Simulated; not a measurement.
# Ni2VCa, r2SCAN: a self-consistent calculation at fixed positions

Program: an electronic-structure code (development build), plane waves with its own PAW datasets. The cell is a known structure type with other elements put in, then strained and with its atoms displaced. It was generated, and needn't be a real material.

## Input

Lengths are in Å, energies in eV and positions fractional. Keys for the starting density, mixing and convergence are left out.

```yaml
crystal:
  lattice:
    - [0.063934, 3.006808, 3.009801]
    - [3.077058, 0.018101, 3.055635]
    - [3.042289, 3.017872, 0.05287]
  atoms:
    - { symbol: Ni, position: [0.181855, 0.290085, 0.280479] }
    - { symbol: Ni, position: [0.771605, 0.794736, 0.769119] }
    - { symbol: V, position: [0.497427, 0.432713, 0.528542] }
    - { symbol: Ca, position: [0.974588, 0.998414, 0.000612] }
kpoints:
  mp_grid: { grid: [5, 5, 5], shift: [0.5, 0.5, 0.5] }
magnetization:
  spin_polarized: false
scf:
  occupations: { method: methfessel_paxton, width: 0.0198 }
  lower_state_search: "off"
hamiltonian:
  pseudopotentials: { kind: paw }
  xc: r2scan
basis:
  ecutwfc: 500
```

## Result

- Free energy: -16426.9119 eV per cell, -4106.7280 eV per atom (its zero depends on the PAW datasets)
- Energy extrapolated to zero smearing: -16426.9119 eV per cell
- Valence electrons: 59
- k-points at the start of the run: 63
- Spin: not polarised

Electrons near each atom are the smooth valence density's integral over a sphere (radii in Å: Ni 1.38, V 1.40, Ca 1.40). The spheres may overlap, only waves up to 11 Å⁻¹ are summed, and the values aren't ionic charges.

| Atom | Electrons |
|---|---|
| Ni 1 | 17.92 |
| Ni 2 | 18.01 |
| V 3 | 12.34 |
| Ca 4 | 9.15 |

Long-wave Fourier components of the smooth valence density, as its integral over the cell times exp(-iG·r), in electrons:

| h k l | d, Å | Re | Im |
|---|---|---|---|
| 1 1 1 | 3.530 | -9.85 | 0.73 |
| 0 1 0 | 3.502 | -1.54 | -3.84 |
| 0 0 1 | 3.449 | -3.65 | 1.75 |
| 1 0 0 | 3.432 | 5.15 | 2.04 |
| 0 1 1 | 3.026 | -11.2 | 13.4 |
| 1 1 0 | 3.005 | -12.8 | 7.68 |
| 1 0 1 | 3.003 | -12.7 | -0.24 |
| 1 2 1 | 2.168 | 27.1 | -6.49 |
| 1 1 2 | 2.142 | 29.6 | -7.90 |
| 2 1 1 | 2.127 | 28.2 | 0.47 |
| 0 1 -1 | 2.122 | 30.7 | 1.06 |
| 1 -1 0 | 2.122 | 28.8 | 6.70 |
| 1 0 -1 | 2.098 | 29.4 | 7.95 |
| 1 2 2 | 1.844 | 2.12 | -4.97 |

This state isn't known to be the ground state.
